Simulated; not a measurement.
# Mg16Pt8Si8, a composed functional: a self-consistent calculation at fixed positions

Program: an electronic-structure code (development build), plane waves with its own PAW datasets. The cell is disordered. It was generated, and needn't be a real material.

## Input

Lengths are in Å, energies in eV and positions fractional. Keys for the starting density, mixing and convergence are left out.

```yaml
crystal:
  lattice:
    - [7.360661, 0.964555, -1.385096]
    - [0.753564, 7.845317, -0.454838]
    - [-0.195558, -0.193394, 9.633808]
  atoms:
    - { symbol: Mg, position: [0.104368, 0.360603, 0.900456] }
    - { symbol: Mg, position: [0.262816, 0.490625, 0.243529] }
    - { symbol: Mg, position: [0.391936, 0.036723, 0.590309] }
    - { symbol: Mg, position: [0.758763, 0.248019, 0.952488] }
    - { symbol: Mg, position: [0.567493, 0.671293, 0.692625] }
    - { symbol: Mg, position: [0.432181, 0.975094, 0.062545] }
    - { symbol: Mg, position: [0.671141, 0.664491, 0.978446] }
    - { symbol: Mg, position: [0.865219, 0.720986, 0.240249] }
    - { symbol: Mg, position: [0.590702, 0.268264, 0.350043] }
    - { symbol: Mg, position: [0.613392, 0.969374, 0.846331] }
    - { symbol: Mg, position: [0.09834, 0.315999, 0.599213] }
    - { symbol: Mg, position: [0.530621, 0.682895, 0.272372] }
    - { symbol: Mg, position: [0.79905, 0.059293, 0.179541] }
    - { symbol: Mg, position: [0.416813, 0.297645, 0.78958] }
    - { symbol: Mg, position: [0.910681, 0.721447, 0.695828] }
    - { symbol: Mg, position: [0.102849, 0.162469, 0.11794] }
    - { symbol: Pt, position: [0.07375, 0.062729, 0.40235] }
    - { symbol: Pt, position: [0.349913, 0.600853, 0.015268] }
    - { symbol: Pt, position: [0.089235, 0.615628, 0.483547] }
    - { symbol: Pt, position: [0.17947, 0.835586, 0.208554] }
    - { symbol: Pt, position: [0.961712, 0.831281, 0.964048] }
    - { symbol: Pt, position: [0.793141, 0.349142, 0.707586] }
    - { symbol: Pt, position: [0.740915, 0.035207, 0.568574] }
    - { symbol: Pt, position: [0.775682, 0.520346, 0.482513] }
    - { symbol: Si, position: [0.745643, 0.441885, 0.168656] }
    - { symbol: Si, position: [0.393505, 0.406603, 0.545227] }
    - { symbol: Si, position: [0.342767, 0.755076, 0.464277] }
    - { symbol: Si, position: [0.269858, 0.616053, 0.751518] }
    - { symbol: Si, position: [0.026148, 0.363942, 0.325207] }
    - { symbol: Si, position: [0.48629, 0.281772, 0.075405] }
    - { symbol: Si, position: [0.971788, 0.061516, 0.804215] }
    - { symbol: Si, position: [0.104178, 0.906155, 0.621304] }
kpoints:
  mp_grid: { grid: [3, 3, 2], shift: [0.0, 0.0, 0.5] }
magnetization:
  spin_polarized: false
scf:
  occupations: { method: fermi_dirac }
  lower_state_search: "off"
hamiltonian:
  pseudopotentials: { kind: paw }
  xc: { exchange: rpw86, correlation: vwn5 }
basis:
  ecutwfc: 420
```

## Result

- Free energy: -137980.4179 eV per cell, -4311.8881 eV per atom (its zero depends on the PAW datasets)
- Energy extrapolated to zero smearing: -137980.2068 eV per cell
- Valence electrons: 336
- k-points at the start of the run: 9
- Spin: not polarised

Electrons near each atom are the smooth valence density's integral over a sphere (radii in Å: Mg 1.40, Pt 1.40, Si 1.40). The spheres may overlap, only waves up to 11 Å⁻¹ are summed, and the values aren't ionic charges.

| Atom | Electrons |
|---|---|
| Mg 1 | 9.05 |
| Mg 2 | 9.26 |
| Mg 3 | 9.28 |
| Mg 4 | 9.47 |
| Mg 5 | 9.28 |
| Mg 6 | 9.06 |
| Mg 7 | 9.20 |
| Mg 8 | 9.19 |
| Mg 9 | 9.13 |
| Mg 10 | 9.26 |
| Mg 11 | 9.37 |
| Mg 12 | 9.39 |
| Mg 13 | 9.21 |
| Mg 14 | 9.34 |
| Mg 15 | 9.33 |
| Mg 16 | 9.20 |
| Pt 17 | 17.19 |
| Pt 18 | 17.11 |
| Pt 19 | 17.38 |
| Pt 20 | 17.21 |
| Pt 21 | 17.08 |
| Pt 22 | 17.15 |
| Pt 23 | 16.98 |
| Pt 24 | 17.17 |
| Si 25 | 3.70 |
| Si 26 | 3.44 |
| Si 27 | 3.62 |
| Si 28 | 3.53 |
| Si 29 | 3.78 |
| Si 30 | 3.60 |
| Si 31 | 3.63 |
| Si 32 | 3.70 |

Long-wave Fourier components of the smooth valence density, as the integral over the cell of the density times exp(-iG·r), in electrons:

| h k l | d, Å | Re | Im |
|---|---|---|---|
| 0 0 1 | 9.426 | -9.10 | -1.99 |
| 0 1 0 | 7.678 | -7.10 | 14.6 |
| 1 0 0 | 7.210 | 27.4 | 15.9 |
| 1 0 -1 | 6.349 | 11.9 | -2.24 |
| 0 1 -1 | 6.053 | -11.9 | 22.5 |
| 1 1 0 | 5.948 | 21.5 | 7.63 |
| 0 1 1 | 5.857 | 31.3 | 6.01 |
| 1 1 -1 | 5.512 | 18.4 | 39.8 |
| 1 0 1 | 5.258 | -49.3 | -21.2 |
| 1 -1 0 | 4.760 | -2.05 | 1.49 |
| 0 0 2 | 4.713 | 18.4 | -17.4 |
| 1 1 1 | 4.656 | 8.81 | -16.9 |
| 1 -1 -1 | 4.444 | 21.8 | 29.8 |
| 1 0 -2 | 4.348 | 14.6 | -7.15 |

This state isn't known to be the ground state.
